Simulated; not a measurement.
# O6MnLaBa2, PBE +U: a self-consistent calculation at fixed positions

Program: an electronic-structure code (development build), plane waves with its own PAW datasets. The cell is a known structure type with other elements put in, at an estimated volume. It was generated, and needn't be a real material.

## Input

Lengths are in Å, energies in eV and positions fractional. Keys for the starting density, mixing and convergence are left out.

```yaml
crystal:
  lattice:
    - [3.05031745, 3.04986626, 4.30786158]
    - [3.05031745, -3.04986626, 4.30786158]
    - [3.10264974, 3.04986626, -4.30786158]
  atoms:
    - { symbol: O, position: [0.28, 0.582, 0.302] }
    - { symbol: O, position: [0.72, 0.418, 0.698] }
    - { symbol: Mn, position: [0.5, 0.5, 0.0], spin: 4.5 }
    - { symbol: La, position: [0.0, 0.5, 0.5] }
    - { symbol: Ba, position: [0.7516, 0.9953, 0.2437] }
    - { symbol: Ba, position: [0.2484, 0.0047, 0.7563] }
    - { symbol: O, position: [0.271, 0.963, 0.192] }
    - { symbol: O, position: [0.229, 0.537, 0.808] }
    - { symbol: O, position: [0.729, 0.037, 0.808] }
    - { symbol: O, position: [0.771, 0.463, 0.192] }
kpoints:
  mp_grid: { grid: [4, 4, 4], shift: [0.0, 0.0, 0.0] }
magnetization:
  spin_polarized: true
scf:
  occupations: { method: methfessel_paxton, width: 0.163 }
hamiltonian:
  pseudopotentials: { kind: paw }
  xc: pbe
  hubbard:
    projectors: atomic
    sites: [{ species: Mn, l: d, u_eff: 5.76 }]
    double_counting: amf
basis:
  ecutwfc: 420
```

## Result

- Free energy: -25463.3101 eV per cell, -2546.3310 eV per atom (its zero depends on the PAW datasets)
- Energy extrapolated to zero smearing: -25463.3086 eV per cell
- Valence electrons: 82
- k-points at the start of the run: 24
- Spin: collinear
- Total spin moment of the cell: about 2.1 μB

Electrons near each atom are the smooth valence density's integral over a sphere (radii in Å: O 0.95, Mn 1.40, La 1.40, Ba 1.40). The spheres may overlap, only waves up to 11 Å⁻¹ are summed, and the values aren't ionic charges. The spin moments are the program's own, from other spheres that don't overlap.

| Atom | Electrons | Spin moment, μB |
|---|---|---|
| O 1 | 5.59 | 0.20 |
| O 2 | 5.59 | 0.20 |
| Mn 3 | 14.91 | 0.57 |
| La 4 | 8.39 | 0.02 |
| Ba 5 | 7.36 | 0.00 |
| Ba 6 | 7.36 | 0.00 |
| O 7 | 5.58 | 0.21 |
| O 8 | 5.58 | 0.21 |
| O 9 | 5.58 | 0.21 |
| O 10 | 5.58 | 0.21 |

Eigenvalues of the Hubbard occupation matrices (spin up; spin down):

- Mn 3 3d: 0.11 0.48 0.51 1.00 1.00; 0.14 0.15 0.62 0.62 0.99

Long-wave Fourier components of the smooth valence density, as its integral over the cell times exp(-iG·r), in electrons:

| h k l | d, Å | Re | Im |
|---|---|---|---|
| 0 0 1 | 5.022 | 10.2 | 0.00 |
| 1 1 0 | 4.993 | 14.5 | 0.00 |
| 0 1 -1 | 4.978 | -7.26 | 0.00 |
| 1 0 0 | 4.978 | -7.26 | 0.00 |
| 1 0 1 | 4.332 | -16.5 | 0.00 |
| 0 1 0 | 4.332 | -16.5 | 0.00 |
| 1 1 -1 | 4.308 | 17.8 | 0.00 |
| 1 1 1 | 3.076 | 9.91 | 0.00 |
| 0 1 -2 | 3.061 | -12.5 | 0.00 |
| 1 0 -1 | 3.061 | -12.5 | 0.00 |
| 1 -1 1 | 3.050 | 12.4 | 0.00 |
| 1 2 -1 | 3.048 | -15.7 | 0.00 |
| 2 1 0 | 3.048 | -15.7 | 0.00 |
| 0 1 1 | 2.621 | 0.35 | 0.00 |

This state isn't known to be the ground state.
